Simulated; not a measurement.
# TaN, r2SCAN: a self-consistent calculation at fixed positions

Program: an electronic-structure code (development build), plane waves with its own PAW datasets. The cell is a known structure type with other elements put in, then strained and with its atoms displaced. It was generated, and needn't be a real material.

## Input

Lengths are in Å, energies in eV and positions fractional. Keys for the starting density, mixing and convergence are left out.

```yaml
crystal:
  lattice:
    - [0.035851, 2.254987, 2.228069]
    - [2.240881, 0.017204, 2.246717]
    - [2.261257, 2.294012, -0.003173]
  atoms:
    - { symbol: Ta, position: [0.992966, 0.995749, 0.001579] }
    - { symbol: "N", position: [0.245528, 0.257579, 0.253738] }
kpoints:
  mp_grid: { grid: [7, 7, 7], shift: [0.0, 0.5, 0.0] }
magnetization:
  spin_polarized: false
scf:
  occupations: { method: fermi_dirac }
  lower_state_search: "off"
hamiltonian:
  pseudopotentials: { kind: paw }
  xc: r2scan
basis:
  ecutwfc: 500
```

## Result

- Free energy: -10330.1325 eV per cell, -5165.0662 eV per atom (its zero depends on the PAW datasets)
- Energy extrapolated to zero smearing: -10330.1167 eV per cell
- Valence electrons: 18
- k-points at the start of the run: 172
- Spin: not polarised

Electrons near each atom are the smooth valence density's integral over a sphere (radii in Å: Ta 1.40, N 1.02). The spheres may overlap, only waves up to 11 Å⁻¹ are summed, and the values aren't ionic charges.

| Atom | Electrons |
|---|---|
| Ta 1 | 12.27 |
| N 2 | 5.48 |

Long-wave Fourier components of the smooth valence density, as its integral over the cell times exp(-iG·r), in electrons:

| h k l | d, Å | Re | Im |
|---|---|---|---|
| 0 0 1 | 2.617 | 5.51 | -3.08 |
| 1 1 1 | 2.612 | 5.68 | 3.35 |
| 0 1 0 | 2.586 | 5.34 | -2.84 |
| 1 0 0 | 2.557 | 5.47 | -2.71 |
| 1 0 1 | 2.265 | 1.76 | 0.15 |
| 1 1 0 | 2.239 | 1.71 | 0.38 |
| 0 1 1 | 2.233 | 1.71 | 0.27 |
| 1 1 2 | 1.610 | 3.40 | 0.01 |
| 0 1 -1 | 1.600 | 3.31 | 0.03 |
| 1 2 1 | 1.587 | 3.24 | 0.03 |
| 2 1 1 | 1.585 | 3.22 | 0.16 |
| 1 0 -1 | 1.575 | 3.17 | 0.15 |
| 1 -1 0 | 1.571 | 3.11 | 0.12 |
| 1 0 2 | 1.375 | 1.08 | 0.81 |

This state isn't known to be the ground state.
